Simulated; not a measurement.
# GdInPd2, PBE: a self-consistent calculation at fixed positions

Program: an electronic-structure code (development build), plane waves with its own PAW datasets. The cell is strained, with displaced atoms. It was generated, and needn't be a real material.

## Input

Lengths are in Å, energies in eV and positions fractional. Keys for the starting density, mixing and convergence are left out.

```yaml
crystal:
  lattice:
    - [-0.078154, 3.21842, 3.333501]
    - [3.35322, -0.19911, 3.454457]
    - [3.277787, 3.263943, -0.123677]
  atoms:
    - { symbol: Gd, position: [0.52214, 0.480065, 0.515365] }
    - { symbol: In, position: [0.013252, 0.998589, 0.993746] }
    - { symbol: Pd, position: [0.291156, 0.278762, 0.225018] }
    - { symbol: Pd, position: [0.760166, 0.783701, 0.729339] }
kpoints:
  mp_grid: { grid: [5, 5, 5], shift: [0.5, 0.0, 0.5] }
magnetization:
  spin_polarized: true
scf:
  occupations: { method: methfessel_paxton, width: 0.0244 }
hamiltonian:
  pseudopotentials: { kind: paw }
  xc: pbe
basis:
  ecutwfc: 420
```

## Result

- Free energy: -28878.5531 eV per cell, -7219.6383 eV per atom (its zero depends on the PAW datasets)
- Energy extrapolated to zero smearing: -28878.5532 eV per cell
- Valence electrons: 67
- k-points at the start of the run: 63
- Spin: collinear
- Total spin moment of the cell: about 7.2 μB

Electrons near each atom are the smooth valence density's integral over a sphere (radii in Å: Gd 1.40, In 1.40, Pd 1.40). The spheres may overlap, only waves up to 11 Å⁻¹ are summed, and the values aren't ionic charges. The spin moments are the program's own, from other spheres that don't overlap.

| Atom | Electrons | Spin moment, μB |
|---|---|---|
| Gd 1 | 15.86 | 6.93 |
| In 2 | 11.56 | 0.01 |
| Pd 3 | 17.35 | 0.03 |
| Pd 4 | 17.34 | 0.03 |

Long-wave Fourier components of the smooth valence density, as its integral over the cell times exp(-iG·r), in electrons:

| h k l | d, Å | Re | Im |
|---|---|---|---|
| 0 1 0 | 4.057 | -2.97 | -1.62 |
| 0 0 1 | 3.935 | -3.01 | 1.65 |
| 1 0 0 | 3.871 | -5.97 | 1.41 |
| 1 1 1 | 3.750 | -1.45 | 0.64 |
| 1 1 0 | 3.449 | -4.01 | 8.24 |
| 0 1 1 | 3.352 | -5.63 | 2.07 |
| 1 0 1 | 3.332 | -5.89 | -2.56 |
| 0 1 -1 | 2.487 | 33.1 | -4.82 |
| 1 -1 0 | 2.419 | 32.9 | -2.08 |
| 1 0 -1 | 2.408 | 32.2 | -6.73 |
| 1 2 1 | 2.400 | 31.5 | -7.54 |
| 2 1 1 | 2.314 | 29.9 | -9.15 |
| 1 1 2 | 2.311 | 31.4 | -2.87 |
| 1 2 0 | 2.118 | -0.99 | -1.69 |

This state isn't known to be the ground state.
